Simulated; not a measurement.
# Ba2Hg2P2F2, PBE: a self-consistent calculation at fixed positions

Program: an electronic-structure code (development build), plane waves with its own PAW datasets. The cell is a known structure type with other elements put in, then strained and with its atoms displaced. It was generated, and needn't be a real material.

## Input

Lengths are in Å, energies in eV and positions fractional. Keys for the starting density, mixing and convergence are left out.

```yaml
crystal:
  lattice:
    - [4.229283, -0.035276, -0.048659]
    - [-0.035276, 4.465103, -0.046712]
    - [-0.11072, -0.106289, 10.400425]
  atoms:
    - { symbol: Ba, position: [0.27897, 0.273294, 0.320194] }
    - { symbol: Ba, position: [0.751208, 0.698442, 0.68368] }
    - { symbol: Hg, position: [0.278908, 0.779341, 0.985851] }
    - { symbol: Hg, position: [0.700309, 0.23771, 0.005578] }
    - { symbol: P, position: [0.751346, 0.712258, 0.16273] }
    - { symbol: P, position: [0.261345, 0.222047, 0.848698] }
    - { symbol: F, position: [0.244146, 0.748464, 0.49931] }
    - { symbol: F, position: [0.748499, 0.256851, 0.482143] }
kpoints:
  mp_grid: { grid: [4, 4, 2], shift: [0.5, 0.5, 0.5] }
magnetization:
  spin_polarized: false
scf:
  occupations: { method: cold, width: 0.2731 }
  lower_state_search: "off"
hamiltonian:
  pseudopotentials: { kind: paw }
  xc: pbe
basis:
  ecutwfc: 420
```

## Result

- Free energy: -42660.6437 eV per cell, -5332.5805 eV per atom (its zero depends on the PAW datasets)
- Energy extrapolated to zero smearing: -42660.6437 eV per cell
- Valence electrons: 84
- k-points at the start of the run: 16
- Spin: not polarised

Electrons near each atom are the smooth valence density's integral over a sphere (radii in Å: Ba 1.40, Hg 1.40, P 1.39, F 0.96). The spheres may overlap, only waves up to 11 Å⁻¹ are summed, and the values aren't ionic charges.

| Atom | Electrons |
|---|---|
| Ba 1 | 7.32 |
| Ba 2 | 7.29 |
| Hg 3 | 18.69 |
| Hg 4 | 18.71 |
| P 5 | 4.34 |
| P 6 | 4.54 |
| F 7 | 6.65 |
| F 8 | 6.67 |

Long-wave Fourier components of the smooth valence density, as its integral over the cell times exp(-iG·r), in electrons:

| h k l | d, Å | Re | Im |
|---|---|---|---|
| 0 0 1 | 10.397 | 22.0 | 0.08 |
| 0 0 2 | 5.198 | 34.9 | 3.77 |
| 0 1 0 | 4.464 | 0.92 | -0.51 |
| 1 0 0 | 4.228 | -8.52 | -0.42 |
| 0 1 -1 | 4.133 | 12.3 | -0.75 |
| 0 1 1 | 4.071 | -1.75 | 0.17 |
| 1 0 -1 | 3.948 | -5.23 | -1.07 |
| 1 0 1 | 3.886 | -9.01 | 0.15 |
| 0 0 3 | 3.466 | 19.1 | 0.33 |
| 0 1 -2 | 3.422 | -3.59 | -2.19 |
| 0 1 2 | 3.352 | 12.5 | 1.15 |
| 1 0 -2 | 3.317 | -17.8 | 0.05 |
| 1 0 2 | 3.245 | 5.84 | -1.67 |
| 1 -1 0 | 3.095 | -25.8 | -5.76 |

This state isn't known to be the ground state.
